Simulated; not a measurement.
# O4Te2Al2, r2SCAN: a self-consistent calculation at fixed positions

Program: an electronic-structure code (development build), plane waves with its own PAW datasets. The cell is a known structure type with other elements put in, then strained and with its atoms displaced. It was generated, and needn't be a real material.

## Input

Lengths are in Å, energies in eV and positions fractional. Keys for the starting density, mixing and convergence are left out.

```yaml
crystal:
  lattice:
    - [3.296063, 0.002591, -0.055204]
    - [-1.645787, 2.825418, 0.037118]
    - [-0.236403, 0.047056, 13.823345]
  atoms:
    - { symbol: O, position: [0.35216, 0.687408, 0.076761] }
    - { symbol: O, position: [0.642415, 0.301869, 0.579725] }
    - { symbol: O, position: [0.34944, 0.693969, 0.424607] }
    - { symbol: O, position: [0.681561, 0.350263, 0.928342] }
    - { symbol: Te, position: [0.337505, 0.674379, 0.242637] }
    - { symbol: Te, position: [0.688622, 0.323106, 0.749797] }
    - { symbol: Al, position: [0.011532, 0.042301, 0.998731] }
    - { symbol: Al, position: [0.975669, 0.977828, 0.500242] }
kpoints:
  mp_grid: { grid: [6, 6, 2], shift: [0.0, 0.5, 0.5] }
magnetization:
  spin_polarized: false
scf:
  occupations: { method: fermi_dirac, width: 0.0541 }
  lower_state_search: "off"
hamiltonian:
  pseudopotentials: { kind: paw }
  xc: r2scan
basis:
  ecutwfc: 500
```

## Result

- Free energy: -17346.7156 eV per cell, -2168.3395 eV per atom (its zero depends on the PAW datasets)
- Energy extrapolated to zero smearing: -17346.7012 eV per cell
- Valence electrons: 62
- k-points at the start of the run: 36
- Spin: not polarised

Electrons near each atom are the smooth valence density's integral over a sphere (radii in Å: O 0.95, Te 1.40, Al 1.40). The spheres may overlap, only waves up to 11 Å⁻¹ are summed, and the values aren't ionic charges.

| Atom | Electrons |
|---|---|
| O 1 | 5.63 |
| O 2 | 5.61 |
| O 3 | 5.61 |
| O 4 | 5.64 |
| Te 5 | 13.88 |
| Te 6 | 13.87 |
| Al 7 | 2.06 |
| Al 8 | 1.98 |

Long-wave Fourier components of the smooth valence density, as its integral over the cell times exp(-iG·r), in electrons:

| h k l | d, Å | Re | Im |
|---|---|---|---|
| 0 0 1 | 13.817 | 0.80 | 0.01 |
| 0 0 2 | 6.909 | -10.9 | -1.68 |
| 0 0 3 | 4.606 | -0.98 | -0.14 |
| 0 0 4 | 3.454 | 15.9 | 2.38 |
| 1 0 0 | 2.849 | -17.1 | 1.02 |
| 1 -1 0 | 2.844 | -19.0 | 0.88 |
| 0 1 0 | 2.827 | -14.5 | 0.37 |
| 1 0 -1 | 2.804 | 22.4 | -1.28 |
| 1 -1 -1 | 2.804 | -20.4 | 1.44 |
| 1 0 1 | 2.776 | -21.2 | 1.78 |
| 0 1 1 | 2.773 | 21.0 | 0.39 |
| 1 -1 1 | 2.768 | 20.4 | -0.89 |
| 0 1 -1 | 2.766 | -23.7 | 0.80 |
| 0 0 5 | 2.763 | 2.64 | 0.26 |

This state isn't known to be the ground state.
